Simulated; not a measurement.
# NiB15P16, r2SCAN: a self-consistent calculation at fixed positions

Program: an electronic-structure code (development build), plane waves with its own PAW datasets. The cell is a crystal's, with a point defect. It was generated, and needn't be a real material.

## Input

Lengths are in Å, energies in eV and positions fractional. Keys for the starting density, mixing and convergence are left out.

```yaml
crystal:
  lattice:
    - [-4.51204705, 4.51204705, 4.51204705]
    - [4.51204705, -4.51204705, 4.51204705]
    - [4.51204705, 4.51204705, -4.51204705]
  atoms:
    - { symbol: Ni, position: [0.0, 0.0, 0.0], spin: 3.0 }
    - { symbol: B, position: [0.0, 0.25, 0.75] }
    - { symbol: B, position: [0.0, 0.5, 0.5] }
    - { symbol: B, position: [0.0, 0.75, 0.25] }
    - { symbol: B, position: [0.25, 0.0, 0.75] }
    - { symbol: B, position: [0.25, 0.25, 0.5] }
    - { symbol: B, position: [0.25, 0.5, 0.25] }
    - { symbol: B, position: [0.25, 0.75, 0.0] }
    - { symbol: B, position: [0.5, 0.0, 0.5] }
    - { symbol: B, position: [0.5, 0.25, 0.25] }
    - { symbol: B, position: [0.5, 0.5, 0.0] }
    - { symbol: B, position: [0.5, 0.75, 0.75] }
    - { symbol: B, position: [0.75, 0.0, 0.25] }
    - { symbol: B, position: [0.75, 0.25, 0.0] }
    - { symbol: B, position: [0.75, 0.5, 0.75] }
    - { symbol: B, position: [0.75, 0.75, 0.5] }
    - { symbol: P, position: [0.25138021, 0.25138021, 0.25138021] }
    - { symbol: P, position: [0.25, 0.5, 0.0] }
    - { symbol: P, position: [0.25, 0.75, 0.75] }
    - { symbol: P, position: [0.25, 0.0, 0.5] }
    - { symbol: P, position: [0.5, 0.25, 0.0] }
    - { symbol: P, position: [0.5, 0.5, 0.75] }
    - { symbol: P, position: [0.5, 0.75, 0.5] }
    - { symbol: P, position: [0.5, 0.0, 0.25] }
    - { symbol: P, position: [0.75, 0.25, 0.75] }
    - { symbol: P, position: [0.75, 0.5, 0.5] }
    - { symbol: P, position: [0.75, 0.75, 0.25] }
    - { symbol: P, position: [0.74861979, 0.0, 0.0] }
    - { symbol: P, position: [0.0, 0.25, 0.5] }
    - { symbol: P, position: [0.0, 0.5, 0.25] }
    - { symbol: P, position: [0.0, 0.74861979, 0.0] }
    - { symbol: P, position: [0.0, 0.0, 0.74861979] }
kpoints:
  mp_grid: { grid: [3, 3, 3], shift: [0.0, 0.0, 0.0] }
magnetization:
  spin_polarized: true
scf:
  occupations: { method: fermi_dirac, width: 0.0813 }
hamiltonian:
  pseudopotentials: { kind: paw }
  xc: r2scan
basis:
  ecutwfc: 500
```

## Result

- Free energy: -20352.1143 eV per cell, -636.0036 eV per atom (its zero depends on the PAW datasets)
- Energy extrapolated to zero smearing: -20352.0523 eV per cell
- Valence electrons: 143
- k-points at the start of the run: 4
- Spin: collinear
- Total spin moment of the cell: about 1.7 μB

Electrons near each atom are the smooth valence density's integral over a sphere (radii in Å: Ni 1.38, B 1.15, P 1.39). The spheres may overlap, only waves up to 11 Å⁻¹ are summed, and the values aren't ionic charges. The spin moments are the program's own, from other spheres that don't overlap.

| Atom | Electrons | Spin moment, μB |
|---|---|---|
| Ni 1 | 19.33 | 0.40 |
| B 2 | 3.34 | 0.01 |
| B 3 | 3.34 | 0.01 |
| B 4 | 3.34 | 0.01 |
| B 5 | 3.34 | 0.01 |
| B 6 | 3.34 | 0.01 |
| B 7 | 3.34 | 0.01 |
| B 8 | 3.34 | 0.01 |
| B 9 | 3.34 | 0.01 |
| B 10 | 3.34 | 0.01 |
| B 11 | 3.34 | 0.01 |
| B 12 | 3.34 | 0.01 |
| B 13 | 3.34 | 0.01 |
| B 14 | 3.34 | 0.01 |
| B 15 | 3.34 | 0.01 |
| B 16 | 3.34 | 0.01 |
| P 17 | 5.55 | 0.05 |
| P 18 | 5.26 | 0.01 |
| P 19 | 5.26 | 0.01 |
| P 20 | 5.26 | 0.01 |
| P 21 | 5.26 | 0.01 |
| P 22 | 5.26 | 0.01 |
| P 23 | 5.26 | 0.01 |
| P 24 | 5.26 | 0.01 |
| P 25 | 5.26 | 0.01 |
| P 26 | 5.26 | 0.01 |
| P 27 | 5.26 | 0.01 |
| P 28 | 5.55 | 0.05 |
| P 29 | 5.26 | 0.01 |
| P 30 | 5.26 | 0.01 |
| P 31 | 5.55 | 0.05 |
| P 32 | 5.55 | 0.05 |

Long-wave Fourier components of the smooth valence density, as its integral over the cell times exp(-iG·r), in electrons:

| h k l | d, Å | Re | Im |
|---|---|---|---|
| 0 0 1 | 6.381 | 14.3 | 0.00 |
| 0 1 0 | 6.381 | 14.3 | 0.00 |
| 0 1 -1 | 6.381 | 14.3 | 0.00 |
| 1 0 0 | 6.381 | 14.3 | 0.00 |
| 1 0 -1 | 6.381 | 14.3 | 0.00 |
| 1 -1 0 | 6.381 | 14.3 | 0.00 |
| 1 1 -1 | 4.512 | 13.5 | 0.00 |
| 1 -1 1 | 4.512 | 13.5 | 0.00 |
| 1 -1 -1 | 4.512 | 13.5 | 0.00 |
| 0 1 1 | 3.684 | 13.0 | 0.07 |
| 0 1 -2 | 3.684 | 13.0 | 0.07 |
| 0 2 -1 | 3.684 | 13.0 | -0.07 |
| 1 0 1 | 3.684 | 13.0 | 0.07 |
| 1 0 -2 | 3.684 | 13.0 | 0.07 |

This state isn't known to be the ground state.
